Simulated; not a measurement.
# O4K2Mn2, a composed functional: a self-consistent calculation at fixed positions

Program: an electronic-structure code (development build), plane waves with its own PAW datasets. The cell is a known structure type with other elements put in, at an estimated volume. It was generated, and needn't be a real material.

## Input

Lengths are in Å, energies in eV and positions fractional. Keys for the starting density, mixing and convergence are left out.

```yaml
crystal:
  lattice:
    - [5.29074049, 0.0, 0.0]
    - [0.0, 3.16335284, 0.0]
    - [0.0, 0.0, 6.99886172]
  atoms:
    - { symbol: O, position: [0.25, 0.75, 0.875] }
    - { symbol: O, position: [0.75, 0.25, 0.125] }
    - { symbol: K, position: [0.25, 0.25, 0.125] }
    - { symbol: K, position: [0.75, 0.75, 0.875] }
    - { symbol: Mn, position: [0.25, 0.25, 0.625] }
    - { symbol: Mn, position: [0.75, 0.75, 0.375] }
    - { symbol: O, position: [0.25, 0.75, 0.375] }
    - { symbol: O, position: [0.75, 0.25, 0.625] }
kpoints:
  mp_grid: { grid: [4, 6, 3], shift: [0.5, 0.5, 0.0] }
magnetization:
  spin_polarized: false
scf:
  occupations: { method: fermi_dirac }
  lower_state_search: "off"
hamiltonian:
  pseudopotentials: { kind: paw }
  xc: { exchange: b88, correlation: lda }
basis:
  ecutwfc: 420
```

## Result

- Free energy: -13289.0039 eV per cell, -1661.1255 eV per atom (its zero depends on the PAW datasets)
- Energy extrapolated to zero smearing: -13288.7323 eV per cell
- Valence electrons: 72
- k-points at the start of the run: 12
- Spin: not polarised

Electrons near each atom are the smooth valence density's integral over a sphere (radii in Å: O 0.95, K 1.40, Mn 1.40). The spheres may overlap, only waves up to 11 Å⁻¹ are summed, and the values aren't ionic charges.

| Atom | Electrons |
|---|---|
| O 1 | 5.51 |
| O 2 | 5.51 |
| K 3 | 8.11 |
| K 4 | 8.11 |
| Mn 5 | 13.72 |
| Mn 6 | 13.72 |
| O 7 | 5.49 |
| O 8 | 5.49 |

Long-wave Fourier components of the smooth valence density, as the integral over the cell of the density times exp(-iG·r), in electrons:

| h k l | d, Å | Re | Im |
|---|---|---|---|
| 0 0 1 | 6.999 | -8.16 | 0.00 |
| 1 0 1 | 4.221 | 7.87 | 0.00 |
| 1 0 -1 | 4.221 | -7.87 | 0.00 |
| 0 0 2 | 3.499 | -0.05 | 0.00 |
| 1 0 2 | 2.919 | -12.5 | 0.00 |
| 1 0 -2 | 2.919 | 12.5 | 0.00 |
| 0 1 1 | 2.883 | 7.11 | 0.00 |
| 0 1 -1 | 2.883 | -7.11 | 0.00 |
| 1 1 0 | 2.715 | -12.0 | 0.00 |
| 1 -1 0 | 2.715 | 12.0 | 0.00 |
| 2 0 0 | 2.645 | -44.4 | 0.00 |
| 1 1 1 | 2.531 | 7.03 | 0.00 |
| 1 1 -1 | 2.531 | 7.03 | 0.00 |
| 1 -1 1 | 2.531 | -7.03 | 0.00 |

This state isn't known to be the ground state. Spin polarisation was switched off, and a magnetic state may lie much lower.
